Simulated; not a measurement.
# Nd2Ge3Zn6, PBE: a self-consistent calculation at fixed positions

Program: an electronic-structure code (development build), plane waves with its own PAW datasets. The cell is a known structure type with other elements put in, then strained and with its atoms displaced. It was generated, and needn't be a real material.

## Input

Lengths are in Å, energies in eV and positions fractional. Keys for the starting density, mixing and convergence are left out.

```yaml
crystal:
  lattice:
    - [7.651568, 0.026351, -0.032632]
    - [-3.802964, 6.455551, -0.019555]
    - [-0.017472, -0.022178, 4.105945]
  atoms:
    - { symbol: Nd, position: [0.340137, 0.668426, 0.00015] }
    - { symbol: Nd, position: [0.663049, 0.329595, 0.00354] }
    - { symbol: Ge, position: [0.378657, 0.001477, 0.489086] }
    - { symbol: Ge, position: [0.620064, 0.626017, 0.508709] }
    - { symbol: Ge, position: [0.99703, 0.386926, 0.506409] }
    - { symbol: Zn, position: [0.702622, 0.004272, 0.511851] }
    - { symbol: Zn, position: [0.285181, 0.289073, 0.510432] }
    - { symbol: Zn, position: [0.996983, 0.708122, 0.50688] }
    - { symbol: Zn, position: [0.193904, 0.00354, 0.017885] }
    - { symbol: Zn, position: [0.804925, 0.812186, 0.001769] }
    - { symbol: Zn, position: [0.00968, 0.1976, 0.003637] }
kpoints:
  mp_grid: { grid: [3, 3, 5], shift: [0.0, 0.5, 0.5] }
magnetization:
  spin_polarized: false
scf:
  occupations: { method: cold, width: 0.0952 }
  lower_state_search: "off"
hamiltonian:
  pseudopotentials: { kind: paw }
  xc: pbe
basis:
  ecutwfc: 420
```

## Result

- Free energy: -47461.5569 eV per cell, -4314.6870 eV per atom (its zero depends on the PAW datasets)
- Energy extrapolated to zero smearing: -47461.5165 eV per cell
- Valence electrons: 142
- k-points at the start of the run: 23
- Spin: not polarised

Electrons near each atom are the smooth valence density's integral over a sphere (radii in Å: Nd 1.40, Ge 1.40, Zn 1.40). The spheres may overlap, only waves up to 11 Å⁻¹ are summed, and the values aren't ionic charges.

| Atom | Electrons |
|---|---|
| Nd 1 | 11.58 |
| Nd 2 | 11.58 |
| Ge 3 | 13.19 |
| Ge 4 | 13.18 |
| Ge 5 | 13.16 |
| Zn 6 | 11.35 |
| Zn 7 | 11.33 |
| Zn 8 | 11.32 |
| Zn 9 | 11.50 |
| Zn 10 | 11.47 |
| Zn 11 | 11.49 |

Long-wave Fourier components of the smooth valence density, as its integral over the cell times exp(-iG·r), in electrons:

| h k l | d, Å | Re | Im |
|---|---|---|---|
| 1 0 0 | 6.606 | 5.74 | -0.36 |
| 1 -1 0 | 6.566 | 6.44 | 0.37 |
| 0 1 0 | 6.468 | 7.01 | -0.25 |
| 0 0 1 | 4.106 | -15.8 | 0.45 |
| 2 -1 0 | 3.826 | -11.3 | 11.8 |
| 1 1 0 | 3.768 | -14.1 | -15.0 |
| 1 -2 0 | 3.746 | -9.98 | -15.3 |
| 1 0 -1 | 3.507 | 9.18 | -0.62 |
| 1 -1 -1 | 3.484 | 11.5 | 0.18 |
| 0 1 -1 | 3.484 | 8.57 | 1.38 |
| 1 -1 1 | 3.478 | 7.57 | 1.35 |
| 1 0 1 | 3.467 | 5.78 | -0.44 |
| 0 1 1 | 3.449 | 8.18 | -2.74 |
| 2 0 0 | 3.303 | -6.39 | -1.50 |

This state isn't known to be the ground state.
